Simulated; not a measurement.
# Cs2InCaF5, r2SCAN: a self-consistent calculation at fixed positions

Program: an electronic-structure code (development build), plane waves with its own PAW datasets. The cell is a crystal's, with a point defect. It was generated, and needn't be a real material.

## Input

Lengths are in Å, energies in eV and positions fractional. Keys for the starting density, mixing and convergence are left out.

```yaml
crystal:
  lattice:
    - [-0.036645, 4.426391, 4.402288]
    - [4.365506, -0.022915, 4.388558]
    - [4.361707, 4.408862, -0.019116]
  atoms:
    - { symbol: Cs, position: [0.215283, 0.274605, 0.266802] }
    - { symbol: Cs, position: [0.7564, 0.725202, 0.732457] }
    - { symbol: In, position: [0.981507, 0.992406, 0.984726] }
    - { symbol: Ca, position: [0.493777, 0.471169, 0.51611] }
    - { symbol: F, position: [0.823233, 0.198634, 0.200667] }
    - { symbol: F, position: [0.252563, 0.77316, 0.719237] }
    - { symbol: F, position: [0.754447, 0.239324, 0.768113] }
    - { symbol: F, position: [0.20457, 0.253898, 0.764935] }
    - { symbol: F, position: [0.754472, 0.771238, 0.217425] }
kpoints:
  mp_grid: { grid: [4, 4, 4], shift: [0.5, 0.5, 0.5] }
magnetization:
  spin_polarized: false
scf:
  occupations: { method: fermi_dirac }
  lower_state_search: "off"
hamiltonian:
  pseudopotentials: { kind: paw }
  xc: r2scan
basis:
  ecutwfc: 500
```

## Result

- Free energy: -22862.9504 eV per cell, -2540.3278 eV per atom (its zero depends on the PAW datasets)
- Energy extrapolated to zero smearing: -22862.9493 eV per cell
- Valence electrons: 76
- k-points at the start of the run: 32
- Spin: not polarised

Electrons near each atom are the smooth valence density's integral over a sphere (radii in Å: Cs 1.40, In 1.40, Ca 1.40, F 0.96). The spheres may overlap, only waves up to 11 Å⁻¹ are summed, and the values aren't ionic charges.

| Atom | Electrons |
|---|---|
| Cs 1 | 6.72 |
| Cs 2 | 6.72 |
| In 3 | 12.14 |
| Ca 4 | 8.47 |
| F 5 | 6.82 |
| F 6 | 6.76 |
| F 7 | 6.80 |
| F 8 | 6.77 |
| F 9 | 6.78 |

Long-wave Fourier components of the smooth valence density, as its integral over the cell times exp(-iG·r), in electrons:

| h k l | d, Å | Re | Im |
|---|---|---|---|
| 1 0 0 | 5.113 | 9.18 | 6.77 |
| 0 1 0 | 5.091 | 5.15 | -6.82 |
| 0 0 1 | 5.086 | 4.91 | 8.30 |
| 1 1 1 | 5.056 | 6.23 | 8.31 |
| 1 0 1 | 4.429 | 24.9 | 3.82 |
| 1 1 0 | 4.405 | 12.9 | -0.07 |
| 0 1 1 | 4.382 | 14.4 | -2.67 |
| 1 -1 0 | 3.129 | 15.3 | 6.22 |
| 0 1 -1 | 3.125 | 14.1 | 0.08 |
| 2 1 1 | 3.121 | 13.9 | 1.24 |
| 1 0 -1 | 3.118 | 5.15 | 6.26 |
| 1 1 2 | 3.101 | 14.2 | 2.17 |
| 1 2 1 | 3.095 | 2.93 | 2.34 |
| 2 0 1 | 2.675 | 5.10 | -3.26 |

This state isn't known to be the ground state.
